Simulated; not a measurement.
# O6W2, PBE: a self-consistent calculation at fixed positions

Program: an electronic-structure code (development build), plane waves with its own PAW datasets. The cell is strained, with displaced atoms. It was generated, and needn't be a real material.

## Input

Lengths are in Å, energies in eV and positions fractional. Keys for the starting density, mixing and convergence are left out.

```yaml
crystal:
  lattice:
    - [5.58612226, 0.01391676, -0.00192846]
    - [0.01391676, 5.57055544, -0.00403405]
    - [-0.0012994, -0.00271816, 3.75901862]
  atoms:
    - { symbol: O, position: [0.23331151, 0.25075607, 0.5140301] }
    - { symbol: O, position: [0.75489986, 0.73604868, 0.52264432] }
    - { symbol: W, position: [0.2570965, 0.26242111, 0.93353244] }
    - { symbol: W, position: [0.76641809, 0.7380577, 0.06910986] }
    - { symbol: O, position: [0.00311711, 0.00571225, 0.01287956] }
    - { symbol: O, position: [0.50003182, 0.00710581, 0.99060293] }
    - { symbol: O, position: [0.49990715, 0.50552335, 0.99590264] }
    - { symbol: O, position: [0.99768309, 0.51419065, 0.99678991] }
kpoints:
  mp_grid: { grid: [3, 3, 5], shift: [0.0, 0.5, 0.0] }
magnetization:
  spin_polarized: false
scf:
  occupations: { method: fermi_dirac }
  lower_state_search: "off"
hamiltonian:
  pseudopotentials: { kind: paw }
  xc: pbe
basis:
  ecutwfc: 420
```

## Result

- Free energy: -24174.8630 eV per cell, -3021.8579 eV per atom (its zero depends on the PAW datasets)
- Energy extrapolated to zero smearing: -24174.8617 eV per cell
- Valence electrons: 64
- k-points at the start of the run: 23
- Spin: not polarised

Electrons near each atom are the smooth valence density's integral over a sphere (radii in Å: O 0.95, W 1.40). The spheres may overlap, only waves up to 11 Å⁻¹ are summed, and the values aren't ionic charges.

| Atom | Electrons |
|---|---|
| O 1 | 6.05 |
| O 2 | 5.90 |
| W 3 | 13.80 |
| W 4 | 13.50 |
| O 5 | 5.66 |
| O 6 | 5.65 |
| O 7 | 5.73 |
| O 8 | 5.80 |

Long-wave Fourier components of the smooth valence density, as its integral over the cell times exp(-iG·r), in electrons:

| h k l | d, Å | Re | Im |
|---|---|---|---|
| 1 0 0 | 5.586 | 1.35 | -0.02 |
| 0 1 0 | 5.571 | -2.07 | 0.25 |
| 1 1 0 | 3.954 | -28.0 | 0.72 |
| 1 -1 0 | 3.935 | 27.9 | -1.90 |
| 0 0 1 | 3.759 | 26.0 | 1.16 |
| 1 0 -1 | 3.120 | -6.15 | 0.92 |
| 0 1 -1 | 3.118 | -6.53 | 0.50 |
| 1 0 1 | 3.118 | 5.68 | -1.22 |
| 0 1 1 | 3.114 | 5.29 | -0.22 |
| 2 0 0 | 2.793 | -4.25 | 1.35 |
| 0 2 0 | 2.785 | -4.39 | -2.44 |
| 1 1 -1 | 2.727 | -3.00 | 3.09 |
| 1 1 1 | 2.722 | -3.39 | 0.24 |
| 1 -1 1 | 2.719 | 2.65 | -0.89 |

This state isn't known to be the ground state.
